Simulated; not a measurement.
# La4Se8Cu4O4, PBE +U: a self-consistent calculation at fixed positions

Program: an electronic-structure code (development build), plane waves with its own PAW datasets. The cell is a known structure type with other elements put in, at an estimated volume. It was generated, and needn't be a real material.

## Input

Lengths are in Å, energies in eV and positions fractional. Keys for the starting density, mixing and convergence are left out.

```yaml
crystal:
  lattice:
    - [5.77410278, 1.91569533, 0.0]
    - [5.80193818, -1.91569533, -8.31833757]
    - [0.0278354, 3.83139065, -8.31833757]
  atoms:
    - { symbol: La, position: [0.444445, 0.016195, 0.785875] }
    - { symbol: La, position: [0.944445, 0.516195, 0.285875] }
    - { symbol: La, position: [0.055555, 0.483805, 0.714125] }
    - { symbol: La, position: [0.555555, 0.983805, 0.214125] }
    - { symbol: Se, position: [0.029325, 0.876815, 0.923745] }
    - { symbol: Se, position: [0.529325, 0.376815, 0.423745] }
    - { symbol: Se, position: [0.470675, 0.623185, 0.576255] }
    - { symbol: Se, position: [0.970675, 0.123185, 0.076255] }
    - { symbol: Se, position: [0.193435, 0.087925, 0.447245] }
    - { symbol: Se, position: [0.693435, 0.587925, 0.947245] }
    - { symbol: Se, position: [0.306565, 0.412075, 0.052755] }
    - { symbol: Se, position: [0.806565, 0.912075, 0.552755] }
    - { symbol: Cu, position: [0.25, 0.75, 0.25], spin: 1.0 }
    - { symbol: Cu, position: [0.75, 0.25, 0.75], spin: 1.0 }
    - { symbol: Cu, position: [0.25, 0.75, 0.75], spin: 1.0 }
    - { symbol: Cu, position: [0.75, 0.25, 0.25], spin: 1.0 }
    - { symbol: O, position: [0.02345, 0.30235, 0.63945] }
    - { symbol: O, position: [0.52345, 0.80235, 0.13945] }
    - { symbol: O, position: [0.47655, 0.19765, 0.86055] }
    - { symbol: O, position: [0.97655, 0.69765, 0.36055] }
kpoints:
  mp_grid: { grid: [4, 3, 3], shift: [0.5, 0.5, 0.5] }
magnetization:
  spin_polarized: true
scf:
  occupations: { method: fermi_dirac }
hamiltonian:
  pseudopotentials: { kind: paw }
  xc: pbe
  hubbard:
    projectors: all-electron-ortho-atomic
    sites: [{ species: Cu, l: d, u_eff: 1.09 }]
basis:
  ecutwfc: 420
```

## Result

- Free energy: -97541.2969 eV per cell, -4877.0648 eV per atom (its zero depends on the PAW datasets)
- Energy extrapolated to zero smearing: -97541.1286 eV per cell
- Valence electrons: 272
- k-points at the start of the run: 18
- Spin: collinear

Electrons near each atom are the smooth valence density's integral over a sphere (radii in Å: La 1.40, Se 1.40, Cu 1.40, O 0.95). The spheres may overlap, only waves up to 11 Å⁻¹ are summed, and the values aren't ionic charges. The spin moments are the program's own, from other spheres that don't overlap.

| Atom | Electrons | Spin moment, μB |
|---|---|---|
| La 1 | 8.28 | 0.01 |
| La 2 | 8.28 | 0.01 |
| La 3 | 8.28 | 0.01 |
| La 4 | 8.28 | 0.01 |
| Se 5 | 15.05 | 0.08 |
| Se 6 | 15.05 | 0.08 |
| Se 7 | 15.05 | 0.08 |
| Se 8 | 15.05 | 0.08 |
| Se 9 | 15.03 | 0.01 |
| Se 10 | 15.03 | 0.01 |
| Se 11 | 15.03 | 0.01 |
| Se 12 | 15.03 | 0.01 |
| Cu 13 | 18.86 | 0.36 |
| Cu 14 | 18.86 | 0.36 |
| Cu 15 | 18.58 | 0.00 |
| Cu 16 | 18.58 | 0.00 |
| O 17 | 5.69 | 0.07 |
| O 18 | 5.69 | 0.07 |
| O 19 | 5.69 | 0.07 |
| O 20 | 5.69 | 0.07 |

Long-wave Fourier components of the smooth valence density, as its integral over the cell times exp(-iG·r), in electrons:

| h k l | d, Å | Re | Im |
|---|---|---|---|
| 0 1 1 | 8.318 | -6.26 | 0.00 |
| 1 1 0 | 5.774 | 64.6 | 0.00 |
| 1 2 1 | 4.751 | 2.71 | 0.00 |
| 1 0 -1 | 4.736 | 9.81 | 0.00 |
| 0 2 2 | 4.159 | 65.9 | 0.00 |
| 1 0 1 | 3.636 | 7.98 | 0.00 |
| 0 1 -1 | 3.636 | 7.98 | 0.00 |
| 1 3 2 | 3.380 | 8.80 | 0.00 |
| 1 -1 -2 | 3.369 | 50.0 | 0.00 |
| 0 2 0 | 3.333 | -35.3 | 0.00 |
| 1 1 2 | 3.333 | -35.3 | 0.00 |
| 1 -1 0 | 3.331 | -17.8 | 0.00 |
| 0 0 2 | 3.331 | -17.8 | 0.00 |
| 2 2 0 | 2.887 | 37.0 | 0.00 |

This state isn't known to be the ground state.
